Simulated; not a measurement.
# S6Tl4Ge2, r2SCAN: a self-consistent calculation at fixed positions

Program: an electronic-structure code (development build), plane waves with its own PAW datasets. The cell is a known structure type with other elements put in, at an estimated volume. It was generated, and needn't be a real material.

## Input

Lengths are in Å, energies in eV and positions fractional. Keys for the starting density, mixing and convergence are left out.

```yaml
crystal:
  lattice:
    - [0.0, 3.792576, 0.0]
    - [11.394039, -1.896288, 0.0]
    - [0.514412, 0.0, -7.283298]
  atoms:
    - { symbol: S, position: [0.087, 0.174, 0.9884] }
    - { symbol: S, position: [0.913, 0.826, 0.0116] }
    - { symbol: Tl, position: [0.5059, 0.0118, 0.7475] }
    - { symbol: Tl, position: [0.4941, 0.9882, 0.2525] }
    - { symbol: Tl, position: [0.3364, 0.6728, 0.7875] }
    - { symbol: Tl, position: [0.6636, 0.3272, 0.2125] }
    - { symbol: Ge, position: [0.1491, 0.2982, 0.7188] }
    - { symbol: Ge, position: [0.8509, 0.7018, 0.2812] }
    - { symbol: S, position: [0.0894, 0.1788, 0.472] }
    - { symbol: S, position: [0.9106, 0.8212, 0.528] }
    - { symbol: S, position: [0.7141, 0.4282, 0.712] }
    - { symbol: S, position: [0.2859, 0.5718, 0.288] }
kpoints:
  mp_grid: { grid: [5, 2, 3], shift: [0.5, 0.0, 0.5] }
magnetization:
  spin_polarized: false
scf:
  occupations: { method: gaussian, width: 0.0175 }
  lower_state_search: "off"
hamiltonian:
  pseudopotentials: { kind: paw }
  xc: r2scan
basis:
  ecutwfc: 500
```

## Result

- Free energy: -59880.1238 eV per cell, -4990.0103 eV per atom (its zero depends on the PAW datasets)
- Energy extrapolated to zero smearing: -59880.1238 eV per cell
- Valence electrons: 116
- k-points at the start of the run: 16
- Spin: not polarised

Electrons near each atom are the smooth valence density's integral over a sphere (radii in Å: S 1.32, Tl 1.40, Ge 1.40). The spheres may overlap, only waves up to 11 Å⁻¹ are summed, and the values aren't ionic charges.

| Atom | Electrons |
|---|---|
| S 1 | 5.23 |
| S 2 | 5.23 |
| Tl 3 | 11.17 |
| Tl 4 | 11.17 |
| Tl 5 | 11.15 |
| Tl 6 | 11.15 |
| Ge 7 | 12.89 |
| Ge 8 | 12.89 |
| S 9 | 5.23 |
| S 10 | 5.23 |
| S 11 | 5.22 |
| S 12 | 5.22 |

Long-wave Fourier components of the smooth valence density, as the integral over the cell of the density times exp(-iG·r), in electrons:

| h k l | d, Å | Re | Im |
|---|---|---|---|
| 0 1 0 | 11.366 | 4.96 | 0.00 |
| 0 0 1 | 7.283 | -2.35 | 0.00 |
| 0 1 1 | 6.338 | 10.6 | 0.00 |
| 0 1 -1 | 5.945 | -8.22 | 0.00 |
| 0 2 0 | 5.683 | -16.9 | 0.00 |
| 0 2 1 | 4.642 | -1.62 | 0.00 |
| 0 2 -1 | 4.335 | 1.56 | 0.00 |
| 0 3 0 | 3.789 | 34.5 | 0.00 |
| 1 0 0 | 3.741 | -2.50 | 0.00 |
| 1 -1 0 | 3.741 | -2.50 | 0.00 |
| 0 0 2 | 3.642 | -42.8 | 0.00 |
| 0 1 2 | 3.541 | -4.95 | 0.00 |
| 0 3 1 | 3.462 | -0.31 | 0.00 |
| 0 1 -2 | 3.399 | 19.1 | 0.00 |

This state isn't known to be the ground state.
